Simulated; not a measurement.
# Ba2Y2Au2Te6, r2SCAN: a self-consistent calculation at fixed positions

Program: an electronic-structure code (development build), plane waves with its own PAW datasets. The cell is a known structure type with other elements put in, then strained and with its atoms displaced. It was generated, and needn't be a real material.

## Input

Lengths are in Å, energies in eV and positions fractional. Keys for the starting density, mixing and convergence are left out.

```yaml
crystal:
  lattice:
    - [4.443394, 0.001973, 0.000492]
    - [2.218424, -7.369081, -0.002312]
    - [-0.001246, -0.003903, -11.24279]
  atoms:
    - { symbol: Ba, position: [0.725347, 0.490613, 0.745889] }
    - { symbol: Ba, position: [0.214103, 0.517874, 0.253356] }
    - { symbol: "Y", position: [0.023848, 0.987722, 0.992104] }
    - { symbol: "Y", position: [0.034601, 0.986007, 0.507874] }
    - { symbol: Au, position: [0.536073, 0.057008, 0.734554] }
    - { symbol: Au, position: [0.492074, 0.937294, 0.244591] }
    - { symbol: Te, position: [0.460253, 0.247356, 0.953567] }
    - { symbol: Te, position: [0.579684, 0.711141, 0.44231] }
    - { symbol: Te, position: [0.631047, 0.71112, 0.054248] }
    - { symbol: Te, position: [0.381345, 0.269004, 0.55321] }
    - { symbol: Te, position: [0.08325, 0.860196, 0.746082] }
    - { symbol: Te, position: [0.922674, 0.166453, 0.248803] }
kpoints:
  mp_grid: { grid: [4, 3, 2], shift: [0.0, 0.5, 0.5] }
magnetization:
  spin_polarized: false
scf:
  occupations: { method: fermi_dirac }
  lower_state_search: "off"
hamiltonian:
  pseudopotentials: { kind: paw }
  xc: r2scan
basis:
  ecutwfc: 500
```

## Result

- Free energy: -87960.1773 eV per cell, -7330.0148 eV per atom (its zero depends on the PAW datasets)
- Energy extrapolated to zero smearing: -87960.1766 eV per cell
- Valence electrons: 176
- k-points at the start of the run: 12
- Spin: not polarised

Electrons near each atom are the smooth valence density's integral over a sphere (radii in Å: Ba 1.40, Y 1.40, Au 1.40, Te 1.40). The spheres may overlap, only waves up to 11 Å⁻¹ are summed, and the values aren't ionic charges.

| Atom | Electrons |
|---|---|
| Ba 1 | 7.34 |
| Ba 2 | 7.37 |
| Y 3 | 8.85 |
| Y 4 | 8.84 |
| Au 5 | 18.08 |
| Au 6 | 17.92 |
| Te 7 | 14.29 |
| Te 8 | 14.29 |
| Te 9 | 14.26 |
| Te 10 | 14.30 |
| Te 11 | 14.44 |
| Te 12 | 14.26 |

Long-wave Fourier components of the smooth valence density, as its integral over the cell times exp(-iG·r), in electrons:

| h k l | d, Å | Re | Im |
|---|---|---|---|
| 0 0 1 | 11.243 | -1.51 | -0.25 |
| 0 1 0 | 7.370 | 43.1 | 0.38 |
| 0 1 1 | 6.166 | 9.56 | 4.89 |
| 0 1 -1 | 6.162 | -7.67 | -4.58 |
| 0 0 2 | 5.621 | -13.9 | -5.71 |
| 0 1 2 | 4.471 | -22.8 | -3.30 |
| 0 1 -2 | 4.468 | -19.7 | 3.03 |
| 1 0 0 | 4.255 | -33.0 | 3.12 |
| 1 1 0 | 4.253 | -9.29 | -2.13 |
| 1 0 -1 | 3.980 | -5.54 | 8.70 |
| 1 0 1 | 3.979 | 5.81 | 6.92 |
| 1 1 -1 | 3.978 | 28.5 | -1.97 |
| 1 1 1 | 3.978 | -26.9 | 7.05 |
| 0 0 3 | 3.748 | 5.65 | 1.15 |

This state isn't known to be the ground state.
